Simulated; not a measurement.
# MgBr2O2H4, a composed functional: a self-consistent calculation at fixed positions

Program: an electronic-structure code (development build), plane waves with its own PAW datasets. The cell is a known structure type with other elements put in, at an estimated volume. It was generated, and needn't be a real material.

## Input

Lengths are in Å, energies in eV and positions fractional. Keys for the starting density, mixing and convergence are left out.

```yaml
crystal:
  lattice:
    - [3.789479, 4.373979, 0.0]
    - [3.789479, -4.373979, 0.0]
    - [0.555716, 0.0, -3.683201]
  atoms:
    - { symbol: Mg, position: [0.0, 0.0, 0.0] }
    - { symbol: Br, position: [0.23723, 0.23723, 0.4412] }
    - { symbol: Br, position: [0.76277, 0.76277, 0.5588] }
    - { symbol: O, position: [0.2342, 0.7658, 0.0] }
    - { symbol: O, position: [0.7658, 0.2342, 0.0] }
    - { symbol: H, position: [0.40955, 0.80195, 0.977] }
    - { symbol: H, position: [0.19805, 0.59045, 0.023] }
    - { symbol: H, position: [0.59045, 0.19805, 0.023] }
    - { symbol: H, position: [0.80195, 0.40955, 0.977] }
kpoints:
  mp_grid: { grid: [2, 2, 3], shift: [0, 0, 0] }
magnetization:
  spin_polarized: false
scf:
  occupations: { method: fermi_dirac }
hamiltonian:
  pseudopotentials: { kind: paw }
  xc: { exchange: pbesol, correlation: pbesol, exx: { coeff: 0.299 } }
basis:
  ecutwfc: 420
```

## Result

The hybrid ran on the mesh above. Its free energy and density were then corrected to a 3×3×5 mesh, by adding the change that a PBEsol run showed between the two meshes.

- Free energy: -8621.1042 eV per cell, -957.9005 eV per atom (its zero depends on the PAW datasets)
- Valence electrons: 40
- k-points at the start of the run: 6
- Spin: not polarised

Electrons near each atom are the smooth valence density's integral over a sphere (radii in Å: Mg 1.40, Br 1.40, O 0.95, H 0.66). The spheres may overlap, only waves up to 11 Å⁻¹ are summed, and the values aren't ionic charges.

| Atom | Electrons |
|---|---|
| Mg 1 | 9.30 |
| Br 2 | 6.19 |
| Br 3 | 6.19 |
| O 4 | 5.99 |
| O 5 | 5.99 |
| H 6 | 0.95 |
| H 7 | 0.95 |
| H 8 | 0.95 |
| H 9 | 0.95 |

Long-wave Fourier components of the smooth valence density, as the integral over the cell of the density times exp(-iG·r), in electrons:

| h k l | d, Å | Re | Im |
|---|---|---|---|
| 1 0 0 | 5.691 | 9.92 | 0.00 |
| 0 1 0 | 5.691 | 9.92 | 0.00 |
| 1 -1 0 | 4.374 | 4.95 | 0.00 |
| 1 1 0 | 3.747 | 10.6 | 0.00 |
| 0 0 1 | 3.683 | 12.3 | 0.00 |
| 0 1 1 | 3.265 | 4.71 | 0.00 |
| 1 0 1 | 3.265 | 4.71 | 0.00 |
| 0 1 -1 | 2.944 | 9.07 | 0.00 |
| 1 0 -1 | 2.944 | 9.07 | 0.00 |
| 1 1 1 | 2.848 | 20.9 | 0.00 |
| 2 0 0 | 2.846 | -7.30 | 0.00 |
| 0 2 0 | 2.846 | -7.30 | 0.00 |
| 1 -1 1 | 2.817 | -7.66 | 0.00 |
| 1 -1 -1 | 2.817 | -7.66 | 0.00 |

This state isn't known to be the ground state.
